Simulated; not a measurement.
# O3PbTi, r2SCAN: a self-consistent calculation at fixed positions

Program: an electronic-structure code (development build), plane waves with its own PAW datasets. The cell matches entry 1521255 of the Crystallography Open Database, at 1.000 times its volume per atom.

## Input

Lengths are in Å, energies in eV and positions fractional. Keys for the starting density, mixing and convergence are left out.

```yaml
crystal:
  lattice:
    - [3.9039, 0.0, 0.0]
    - [0.0, 3.9039, 0.0]
    - [0.0, 0.0, 4.1348]
  atoms:
    - { symbol: O, position: [0.5, 0.0, 0.613] }
    - { symbol: O, position: [0.0, 0.5, 0.613] }
    - { symbol: O, position: [0.5, 0.5, 0.1339] }
    - { symbol: Pb, position: [0.0, 0.0, 0.0] }
    - { symbol: Ti, position: [0.5, 0.5, 0.5281] }
kpoints:
  mp_grid: { grid: [5, 5, 4], shift: [0.0, 0.0, 0.0] }
magnetization:
  spin_polarized: false
scf:
  occupations: { method: fermi_dirac }
  lower_state_search: "off"
hamiltonian:
  pseudopotentials: { kind: paw }
  xc: r2scan
basis:
  ecutwfc: 500
```

## Result

- Free energy: -16135.6367 eV per cell, -3227.1273 eV per atom (its zero depends on the PAW datasets)
- Energy extrapolated to zero smearing: -16135.6367 eV per cell
- Valence electrons: 44
- k-points at the start of the run: 18
- Spin: not polarised

Electrons near each atom are the smooth valence density's integral over a sphere (radii in Å: O 0.95, Pb 1.40, Ti 1.40). The spheres may overlap, only waves up to 11 Å⁻¹ are summed, and the values aren't ionic charges.

| Atom | Electrons |
|---|---|
| O 1 | 5.75 |
| O 2 | 5.75 |
| O 3 | 5.84 |
| Pb 4 | 11.82 |
| Ti 5 | 12.49 |

Long-wave Fourier components of the smooth valence density, as its integral over the cell times exp(-iG·r), in electrons:

| h k l | d, Å | Re | Im |
|---|---|---|---|
| 0 0 1 | 4.135 | -3.52 | 4.42 |
| 0 1 0 | 3.904 | -4.34 | 0.00 |
| 1 0 0 | 3.904 | -4.34 | 0.00 |
| 0 1 1 | 2.839 | 10.9 | 2.03 |
| 0 1 -1 | 2.839 | 10.9 | -2.03 |
| 1 0 1 | 2.839 | 10.9 | 2.03 |
| 1 0 -1 | 2.839 | 10.9 | -2.03 |
| 1 1 0 | 2.760 | 9.23 | 0.00 |
| 1 -1 0 | 2.760 | 9.23 | 0.00 |
| 1 1 1 | 2.296 | 7.74 | -6.51 |
| 1 1 -1 | 2.296 | 7.74 | 6.51 |
| 1 -1 1 | 2.296 | 7.74 | -6.51 |
| 1 -1 -1 | 2.296 | 7.74 | 6.51 |
| 0 0 2 | 2.067 | 9.76 | -11.3 |

This state isn't known to be the ground state.
